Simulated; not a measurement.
# Ta2P2, a composed functional: a self-consistent calculation at fixed positions

Program: an electronic-structure code (development build), plane waves with its own PAW datasets. The cell is disordered. It was generated, and needn't be a real material.

## Input

Lengths are in Å, energies in eV and positions fractional. Keys for the starting density, mixing and convergence are left out.

```yaml
crystal:
  lattice:
    - [4.654394, 0.650243, -0.621198]
    - [-0.300147, 3.450938, 0.578913]
    - [0.032157, -0.009545, 4.052451]
  atoms:
    - { symbol: Ta, position: [0.555022, 0.427813, 0.44766] }
    - { symbol: Ta, position: [0.101524, 0.342333, 0.866761] }
    - { symbol: P, position: [0.73415, 0.841989, 0.955073] }
    - { symbol: P, position: [0.144934, 0.914357, 0.426021] }
kpoints:
  mp_grid: { grid: [4, 5, 5], shift: [0.0, 0.5, 0.0] }
magnetization:
  spin_polarized: false
scf:
  occupations: { method: fermi_dirac }
  lower_state_search: "off"
hamiltonian:
  pseudopotentials: { kind: paw }
  xc: { exchange: r2scan, correlation: pbe }
basis:
  ecutwfc: 500
```

## Result

- Free energy: -21403.7733 eV per cell, -5350.9433 eV per atom (its zero depends on the PAW datasets)
- Energy extrapolated to zero smearing: -21403.7352 eV per cell
- Valence electrons: 36
- k-points at the start of the run: 51
- Spin: not polarised

Electrons near each atom are the smooth valence density's integral over a sphere (radii in Å: Ta 1.40, P 1.39). The spheres may overlap, only waves up to 11 Å⁻¹ are summed, and the values aren't ionic charges.

| Atom | Electrons |
|---|---|
| Ta 1 | 11.20 |
| Ta 2 | 11.43 |
| P 3 | 4.91 |
| P 4 | 5.05 |

Long-wave Fourier components of the smooth valence density, as its integral over the cell times exp(-iG·r), in electrons:

| h k l | d, Å | Re | Im |
|---|---|---|---|
| 1 0 0 | 4.698 | 0.41 | -1.82 |
| 0 0 1 | 3.965 | -2.23 | 3.24 |
| 0 1 0 | 3.461 | -7.83 | -6.56 |
| 1 0 -1 | 3.245 | 6.30 | -7.43 |
| 1 1 0 | 2.856 | 0.35 | -1.43 |
| 0 1 1 | 2.854 | 5.65 | -1.50 |
| 1 0 1 | 2.853 | 10.1 | 3.46 |
| 1 -1 0 | 2.722 | 5.75 | 1.20 |
| 1 -1 -1 | 2.498 | 3.18 | 9.36 |
| 0 1 -1 | 2.416 | -0.28 | 0.46 |
| 1 1 1 | 2.385 | -7.92 | -6.30 |
| 2 0 0 | 2.349 | 3.84 | -8.25 |
| 1 1 -1 | 2.256 | -8.81 | 3.85 |
| 2 0 -1 | 2.147 | -4.14 | 0.43 |

This state isn't known to be the ground state.
